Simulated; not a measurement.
# Li2Mn4O8, LDA: a self-consistent calculation at fixed positions

Program: an electronic-structure code (development build), plane waves with its own PAW datasets. The cell matches entry 1513988 of the Crystallography Open Database, at 1.044 times its volume per atom.

## Input

Lengths are in Å, energies in eV and positions fractional. Keys for the starting density, mixing and convergence are left out.

```yaml
crystal:
  lattice:
    - [0.0, 4.17716889, 4.17716889]
    - [4.17716889, 0.0, 4.17716889]
    - [4.17716889, 4.17716889, 0.0]
  symmetry: { detect: false, time_reversal: true }
  atoms:
    - { symbol: Li, position: [0.0, 0.0, 0.0] }
    - { symbol: Li, position: [0.25, 0.25, 0.25] }
    - { symbol: Mn, position: [0.625, 0.625, 0.625], spin: 4.5 }
    - { symbol: Mn, position: [0.125, 0.625, 0.625], spin: -4.5 }
    - { symbol: Mn, position: [0.625, 0.625, 0.125], spin: 4.5 }
    - { symbol: Mn, position: [0.625, 0.125, 0.625], spin: -4.5 }
    - { symbol: O, position: [0.3876, 0.3876, 0.3876] }
    - { symbol: O, position: [0.4128, 0.8624, 0.8624] }
    - { symbol: O, position: [0.3876, 0.3876, 0.8372] }
    - { symbol: O, position: [0.8624, 0.4128, 0.8624] }
    - { symbol: O, position: [0.8372, 0.3876, 0.3876] }
    - { symbol: O, position: [0.8624, 0.8624, 0.8624] }
    - { symbol: O, position: [0.3876, 0.8372, 0.3876] }
    - { symbol: O, position: [0.8624, 0.8624, 0.4128] }
kpoints:
  mp_grid: { grid: [4, 4, 4], shift: [0.0, 0.0, 0.0] }
magnetization:
  spin_polarized: true
scf:
  occupations: { method: fermi_dirac }
  lower_state_search: standard
hamiltonian:
  pseudopotentials: { kind: paw }
  xc: lda
basis:
  ecutwfc: 420
```

## Result

- Free energy: -20215.1953 eV per cell, -1443.9425 eV per atom (its zero depends on the PAW datasets)
- Energy extrapolated to zero smearing: -20215.0962 eV per cell
- Valence electrons: 114
- k-points at the start of the run: 36
- Spin: collinear
- Total spin moment of the cell: about -10.1 μB

Electrons near each atom are the smooth valence density's integral over a sphere (radii in Å: Li 1.40, Mn 1.40, O 0.95). The spheres may overlap, only waves up to 11 Å⁻¹ are summed, and the values aren't ionic charges. The spin moments are the program's own, from other spheres that don't overlap.

| Atom | Electrons | Spin moment, μB |
|---|---|---|
| Li 1 | 3.39 | -0.01 |
| Li 2 | 3.39 | -0.01 |
| Mn 3 | 15.20 | -2.21 |
| Mn 4 | 15.20 | -2.21 |
| Mn 5 | 15.20 | -2.21 |
| Mn 6 | 15.20 | -2.21 |
| O 7 | 5.63 | 0.00 |
| O 8 | 5.63 | 0.00 |
| O 9 | 5.63 | 0.00 |
| O 10 | 5.63 | 0.00 |
| O 11 | 5.63 | 0.00 |
| O 12 | 5.63 | 0.00 |
| O 13 | 5.63 | 0.00 |
| O 14 | 5.63 | 0.00 |

Long-wave Fourier components of the smooth valence density, as its integral over the cell times exp(-iG·r), in electrons:

| h k l | d, Å | Re | Im |
|---|---|---|---|
| 0 0 1 | 4.823 | -19.0 | 19.0 |
| 0 1 0 | 4.823 | -19.0 | 19.0 |
| 1 0 0 | 4.823 | -19.0 | 19.0 |
| 1 1 1 | 4.823 | -19.0 | -19.0 |
| 0 1 -1 | 2.954 | 4.57 | 0.00 |
| 1 0 -1 | 2.954 | 4.57 | 0.00 |
| 1 1 2 | 2.954 | 4.57 | 0.00 |
| 1 2 1 | 2.954 | 4.57 | 0.00 |
| 1 -1 0 | 2.954 | 4.57 | 0.00 |
| 2 1 1 | 2.954 | 4.57 | 0.00 |
| 0 1 2 | 2.519 | 13.7 | 13.7 |
| 0 2 1 | 2.519 | 13.7 | 13.7 |
| 1 0 2 | 2.519 | 13.7 | 13.7 |
| 1 1 -1 | 2.519 | 13.7 | -13.7 |

This state isn't known to be the ground state.
